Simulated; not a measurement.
# S4N4C4Ca2Co, a composed functional: a self-consistent calculation at fixed positions

Program: an electronic-structure code (development build), plane waves with its own PAW datasets. The cell is a crystal's, with a point defect. It was generated, and needn't be a real material.

## Input

Lengths are in Å, energies in eV and positions fractional. Keys for the starting density, mixing and convergence are left out.

```yaml
crystal:
  lattice:
    - [5.016773, 3.350873, 0.003392]
    - [5.015656, -3.349201, -0.000146]
    - [0.114859, -0.004316, -8.209133]
  atoms:
    - { symbol: S, position: [0.73906, 0.85054, 0.325066] }
    - { symbol: S, position: [0.143429, 0.258522, 0.17269] }
    - { symbol: S, position: [0.272003, 0.143712, 0.675286] }
    - { symbol: S, position: [0.858715, 0.740153, 0.823333] }
    - { symbol: "N", position: [0.775334, 0.337638, 0.5475] }
    - { symbol: "N", position: [0.650748, 0.229876, 0.95188] }
    - { symbol: "N", position: [0.227777, 0.652479, 0.450594] }
    - { symbol: "N", position: [0.336272, 0.76644, 0.052932] }
    - { symbol: C, position: [0.973715, 0.256403, 0.602666] }
    - { symbol: C, position: [0.745592, 0.016914, 0.899363] }
    - { symbol: C, position: [0.029893, 0.741838, 0.392737] }
    - { symbol: C, position: [0.255783, 0.978356, 0.100942] }
    - { symbol: Ca, position: [0.586697, 0.409824, 0.247531] }
    - { symbol: Ca, position: [0.406232, 0.597631, 0.746003] }
    - { symbol: Co, position: [0.025435, 0.220194, 0.902089] }
kpoints:
  mp_grid: { grid: [3, 3, 3], shift: [0.5, 0.5, 0.5] }
magnetization:
  spin_polarized: false
scf:
  occupations: { method: fermi_dirac }
  lower_state_search: "off"
hamiltonian:
  pseudopotentials: { kind: paw }
  xc: { exchange: { slater: 0.79, rpw86: 0.21 }, correlation: pbe }
total_charge: -2
basis:
  ecutwfc: 420
```

## Result

- Free energy: -14501.4753 eV per cell, -966.7650 eV per atom (its zero depends on the PAW datasets)
- Energy extrapolated to zero smearing: -14501.3856 eV per cell
- Valence electrons: 99
- k-points at the start of the run: 14
- Spin: not polarised

Electrons near each atom are the smooth valence density's integral over a sphere (radii in Å: S 1.32, N 1.02, C 1.06, Ca 1.40, Co 1.39). The spheres may overlap, only waves up to 11 Å⁻¹ are summed, and the values aren't ionic charges.

| Atom | Electrons |
|---|---|
| S 1 | 5.50 |
| S 2 | 5.66 |
| S 3 | 5.52 |
| S 4 | 5.59 |
| N 5 | 5.25 |
| N 6 | 5.13 |
| N 7 | 5.23 |
| N 8 | 5.14 |
| C 9 | 4.62 |
| C 10 | 4.51 |
| C 11 | 4.63 |
| C 12 | 4.60 |
| Ca 13 | 8.39 |
| Ca 14 | 8.38 |
| Co 15 | 16.67 |

Long-wave Fourier components of the smooth valence density, as its integral over the cell times exp(-iG·r), in electrons:

| h k l | d, Å | Re | Im |
|---|---|---|---|
| 0 0 1 | 8.209 | 13.4 | 9.22 |
| 1 0 0 | 5.572 | 9.38 | -3.04 |
| 0 1 0 | 5.571 | -2.92 | -14.8 |
| 1 1 0 | 5.016 | 15.5 | -14.5 |
| 0 1 1 | 4.628 | 17.9 | -9.89 |
| 1 0 1 | 4.625 | 6.16 | 6.35 |
| 1 0 -1 | 4.596 | 2.43 | -10.5 |
| 0 1 -1 | 4.591 | 2.54 | -13.9 |
| 1 1 1 | 4.306 | 8.74 | -11.8 |
| 1 1 -1 | 4.254 | -8.04 | -11.5 |
| 0 0 2 | 4.105 | -1.33 | 12.8 |
| 1 -1 0 | 3.350 | 3.63 | 12.5 |
| 0 1 2 | 3.318 | 7.89 | -2.58 |
| 1 0 2 | 3.316 | 1.42 | 12.3 |

This state isn't known to be the ground state.
